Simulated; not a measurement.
# Ge2Lu2Ag2, r2SCAN: a self-consistent calculation at fixed positions

Program: an electronic-structure code (development build), plane waves with its own PAW datasets. The cell is a known structure type with other elements put in, at an estimated volume. It was generated, and needn't be a real material.

## Input

Lengths are in Å, energies in eV and positions fractional. Keys for the starting density, mixing and convergence are left out.

```yaml
crystal:
  lattice:
    - [4.436187, 0.0, 0.0]
    - [-2.218093, 3.841853, 0.0]
    - [0.0, 0.0, 6.921791]
  atoms:
    - { symbol: Ge, position: [0.3333, 0.6667, 0.279] }
    - { symbol: Ge, position: [0.6666, 0.3333, 0.779] }
    - { symbol: Lu, position: [0.0, 0.0, 0.0] }
    - { symbol: Lu, position: [0.0, 0.0, 0.5] }
    - { symbol: Ag, position: [0.3333, 0.6667, 0.685] }
    - { symbol: Ag, position: [0.6666, 0.3333, 0.185] }
kpoints:
  mp_grid: { grid: [5, 5, 3], shift: [0.0, 0.0, 0.0] }
magnetization:
  spin_polarized: false
scf:
  occupations: { method: fermi_dirac }
  lower_state_search: "off"
hamiltonian:
  pseudopotentials: { kind: paw }
  xc: r2scan
basis:
  ecutwfc: 500
```

## Result

- Free energy: -53304.5205 eV per cell, -8884.0867 eV per atom (its zero depends on the PAW datasets)
- Energy extrapolated to zero smearing: -53304.5075 eV per cell
- Valence electrons: 116
- k-points at the start of the run: 24
- Spin: not polarised

Electrons near each atom are the smooth valence density's integral over a sphere (radii in Å: Ge 1.40, Lu 1.40, Ag 1.40). The spheres may overlap, only waves up to 11 Å⁻¹ are summed, and the values aren't ionic charges.

| Atom | Electrons |
|---|---|
| Ge 1 | 13.15 |
| Ge 2 | 13.15 |
| Lu 3 | 22.89 |
| Lu 4 | 22.89 |
| Ag 5 | 18.32 |
| Ag 6 | 18.32 |

Long-wave Fourier components of the smooth valence density, as the integral over the cell of the density times exp(-iG·r), in electrons:

| h k l | d, Å | Re | Im |
|---|---|---|---|
| 0 1 0 | 3.842 | 13.2 | 0.00 |
| 1 -1 0 | 3.842 | 13.1 | -0.01 |
| 1 0 0 | 3.842 | 13.1 | -0.01 |
| 0 0 2 | 3.461 | -1.57 | -12.8 |
| 0 1 1 | 3.359 | -4.04 | -12.7 |
| 0 1 -1 | 3.359 | 4.04 | -12.7 |
| 1 -1 1 | 3.359 | -4.03 | -12.7 |
| 1 -1 -1 | 3.359 | 4.04 | -12.7 |
| 1 0 1 | 3.359 | 4.03 | 12.7 |
| 1 0 -1 | 3.359 | -4.04 | 12.7 |
| 0 1 2 | 2.571 | 46.8 | 4.93 |
| 0 1 -2 | 2.571 | 46.8 | -4.93 |
| 1 -1 2 | 2.571 | 46.9 | 4.94 |
| 1 -1 -2 | 2.571 | 46.9 | -4.93 |

This state isn't known to be the ground state.
